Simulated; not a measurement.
# Fe2N2, r2SCAN +U: a self-consistent calculation at fixed positions

Program: an electronic-structure code (development build), plane waves with its own PAW datasets. The cell is a known structure type with other elements put in, at an estimated volume. It was generated, and needn't be a real material.

## Input

Lengths are in Å, energies in eV and positions fractional. Keys for the starting density, mixing and convergence are left out.

```yaml
crystal:
  lattice:
    - [0.0, 3.638756, 3.638756]
    - [1.819378, 0.0, 1.819378]
    - [1.819378, 1.819378, 0.0]
  atoms:
    - { symbol: Fe, position: [0.25, 0.5, 0.5], spin: 4.0 }
    - { symbol: Fe, position: [0.75, 0.5, 0.5], spin: 4.0 }
    - { symbol: "N", position: [0.0, 0.0, 0.0] }
    - { symbol: "N", position: [0.5, 0.0, 0.0] }
kpoints:
  mp_grid: { grid: [4, 8, 8], shift: [0.0, 0.0, 0.0] }
magnetization:
  spin_polarized: true
scf:
  occupations: { method: fermi_dirac }
hamiltonian:
  pseudopotentials: { kind: paw }
  xc: r2scan
  hubbard:
    projectors: all-electron-ortho-atomic
    sites: [{ species: Fe, l: d, u_eff: 4.73 }]
basis:
  ecutwfc: 500
```

## Result

- Free energy: -9730.4678 eV per cell, -2432.6169 eV per atom (its zero depends on the PAW datasets)
- Energy extrapolated to zero smearing: -9730.4607 eV per cell
- Valence electrons: 42
- k-points at the start of the run: 132 (the crystal's symmetry wasn't imposed)
- Spin: collinear
- Total spin moment of the cell: about 0.0 μB

Electrons near each atom are the smooth valence density's integral over a sphere (radii in Å: Fe 1.40, N 1.02). The spheres may overlap, only waves up to 11 Å⁻¹ are summed, and the values aren't ionic charges. The spin moments are the program's own, from other spheres that don't overlap.

| Atom | Electrons | Spin moment, μB |
|---|---|---|
| Fe 1 | 18.86 | 0.92 |
| Fe 2 | 18.86 | -0.92 |
| N 3 | 5.71 | 0.00 |
| N 4 | 5.71 | 0.00 |

Long-wave Fourier components of the smooth valence density, as its integral over the cell times exp(-iG·r), in electrons:

| h k l | d, Å | Re | Im |
|---|---|---|---|
| 0 0 1 | 2.101 | -13.0 | 0.00 |
| 0 1 0 | 2.101 | -13.0 | 0.00 |
| 2 0 0 | 2.101 | -13.1 | 0.00 |
| 2 1 1 | 2.101 | -13.0 | 0.00 |
| 0 1 1 | 1.819 | 18.9 | 0.00 |
| 2 0 1 | 1.819 | 18.9 | 0.00 |
| 2 1 0 | 1.819 | 18.9 | 0.00 |
| 0 1 -1 | 1.286 | 10.3 | 0.00 |
| 2 0 -1 | 1.286 | 10.7 | 0.00 |
| 2 1 2 | 1.286 | 10.3 | 0.00 |
| 2 2 1 | 1.286 | 10.3 | 0.00 |
| 2 -1 0 | 1.286 | 10.7 | 0.00 |
| 4 1 1 | 1.286 | 10.7 | 0.00 |
| 0 1 2 | 1.097 | -5.83 | 0.00 |

This state isn't known to be the ground state.
